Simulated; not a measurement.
# CdI2, LDA with spin-orbit coupling: a self-consistent calculation at fixed positions

Program: an electronic-structure code (development build), plane waves with its own PAW datasets. The cell is strained, with displaced atoms. It was generated, and needn't be a real material.

## Input

Lengths are in Å, energies in eV and positions fractional. Keys for the starting density, mixing and convergence are left out.

```yaml
crystal:
  lattice:
    - [2.157092, 3.749045, 0.003299]
    - [-2.160363, 3.750933, 0.003993]
    - [-0.00112, 0.006804, 6.986106]
  atoms:
    - { symbol: Cd, position: [0.98854, 0.03047, 0.01061] }
    - { symbol: I, position: [0.332573, 0.330881, 0.262577] }
    - { symbol: I, position: [0.675788, 0.701497, 0.734557] }
kpoints:
  mp_grid: { grid: [5, 5, 3], shift: [0.5, 0.5, 0.5] }
magnetization:
  noncollinear: true
  spin_orbit: true
scf:
  occupations: { method: fermi_dirac, width: 0.1436 }
hamiltonian:
  pseudopotentials: { kind: paw_fr }
  xc: lda
basis:
  ecutwfc: 420
```

## Result

- Free energy: -22839.4189 eV per cell, -7613.1396 eV per atom (its zero depends on the PAW datasets)
- Energy extrapolated to zero smearing: -22839.4181 eV per cell
- Valence electrons: 54
- k-points at the start of the run: 38
- Spin: spinor wavefunctions, with every site's spin moment under 0.01 μB

Electrons near each atom are the smooth valence density's integral over a sphere (radii in Å: Cd 1.40, I 1.40). The spheres may overlap, only waves up to 11 Å⁻¹ are summed, and the values aren't ionic charges.

| Atom | Electrons |
|---|---|
| Cd 1 | 18.51 |
| I 2 | 15.04 |
| I 3 | 15.03 |

Long-wave Fourier components of the smooth valence density, as its integral over the cell times exp(-iG·r), in electrons:

| h k l | d, Å | Re | Im |
|---|---|---|---|
| 0 0 1 | 6.986 | 15.6 | -1.21 |
| 1 1 0 | 3.750 | 0.34 | 0.09 |
| 0 1 0 | 3.743 | 5.54 | -1.93 |
| 1 0 0 | 3.740 | 3.87 | 1.39 |
| 0 0 2 | 3.493 | -7.89 | -2.37 |
| 1 1 1 | 3.307 | 32.1 | -4.80 |
| 1 1 -1 | 3.301 | -1.53 | 1.42 |
| 0 1 1 | 3.301 | -5.42 | -1.86 |
| 1 0 1 | 3.298 | -4.06 | 0.40 |
| 0 1 -1 | 3.298 | 34.7 | -4.05 |
| 1 0 -1 | 3.296 | 34.1 | 1.26 |
| 1 1 2 | 2.558 | 19.8 | -3.90 |
| 0 1 2 | 2.555 | 20.7 | -4.59 |
| 1 0 2 | 2.554 | 22.6 | -0.82 |

This state isn't known to be the ground state.
